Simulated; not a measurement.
# La2Te2, r2SCAN with spin-orbit coupling: a self-consistent calculation at fixed positions

Program: an electronic-structure code (development build), plane waves with its own PAW datasets. The cell is a known structure type with other elements put in, at an estimated volume. It was generated, and needn't be a real material.

## Input

Lengths are in Å, energies in eV and positions fractional. Keys for the starting density, mixing and convergence are left out.

```yaml
crystal:
  lattice:
    - [4.253739, 0.0, 0.0]
    - [-2.126869, 3.68385, 0.0]
    - [-2.126869, 1.22795, 9.537547]
  atoms:
    - { symbol: La, position: [0.22101, 0.77899, 0.66303] }
    - { symbol: La, position: [0.77899, 0.22101, 0.33697] }
    - { symbol: Te, position: [0.3843, 0.6157, 0.1529] }
    - { symbol: Te, position: [0.6157, 0.3843, 0.8471] }
kpoints:
  mp_grid: { grid: [5, 5, 2], shift: [0.5, 0.5, 0.5] }
magnetization:
  noncollinear: true
  spin_orbit: true
scf:
  occupations: { method: fermi_dirac }
hamiltonian:
  pseudopotentials: { kind: paw_fr }
  xc: r2scan
basis:
  ecutwfc: 500
```

## Result

- Free energy: -26471.6132 eV per cell, -6617.9033 eV per atom (its zero depends on the PAW datasets)
- Energy extrapolated to zero smearing: -26471.5319 eV per cell
- Valence electrons: 54
- k-points at the start of the run: 15
- Spin: spinor wavefunctions, with every site's spin moment under 0.01 μB

Electrons near each atom are the smooth valence density's integral over a sphere (radii in Å: La 1.40, Te 1.40). The spheres may overlap, only waves up to 11 Å⁻¹ are summed, and the values aren't ionic charges.

| Atom | Electrons |
|---|---|
| La 1 | 8.24 |
| La 2 | 8.24 |
| Te 3 | 14.24 |
| Te 4 | 14.24 |

Long-wave Fourier components of the smooth valence density, as its integral over the cell times exp(-iG·r), in electrons:

| h k l | d, Å | Re | Im |
|---|---|---|---|
| 0 0 1 | 9.537 | 7.23 | 0.00 |
| 0 0 2 | 4.769 | -15.3 | 0.00 |
| 1 -1 -1 | 3.654 | -14.7 | 0.00 |
| 0 1 0 | 3.654 | -14.7 | 0.00 |
| 1 0 0 | 3.654 | -14.7 | 0.00 |
| 0 1 1 | 3.567 | -6.86 | 0.00 |
| 1 0 -1 | 3.567 | -6.86 | 0.00 |
| 1 -1 0 | 3.567 | -6.86 | 0.00 |
| 0 1 -1 | 3.275 | -12.7 | 0.00 |
| 1 -1 -2 | 3.275 | -12.7 | 0.00 |
| 1 0 1 | 3.275 | -12.7 | 0.00 |
| 0 0 3 | 3.179 | -10.5 | 0.00 |
| 0 1 2 | 3.098 | 23.7 | 0.00 |
| 1 0 -2 | 3.098 | 23.7 | 0.00 |

A later search on this cell and these settings reached a state 65 meV per atom lower, so the state above isn't the ground state.
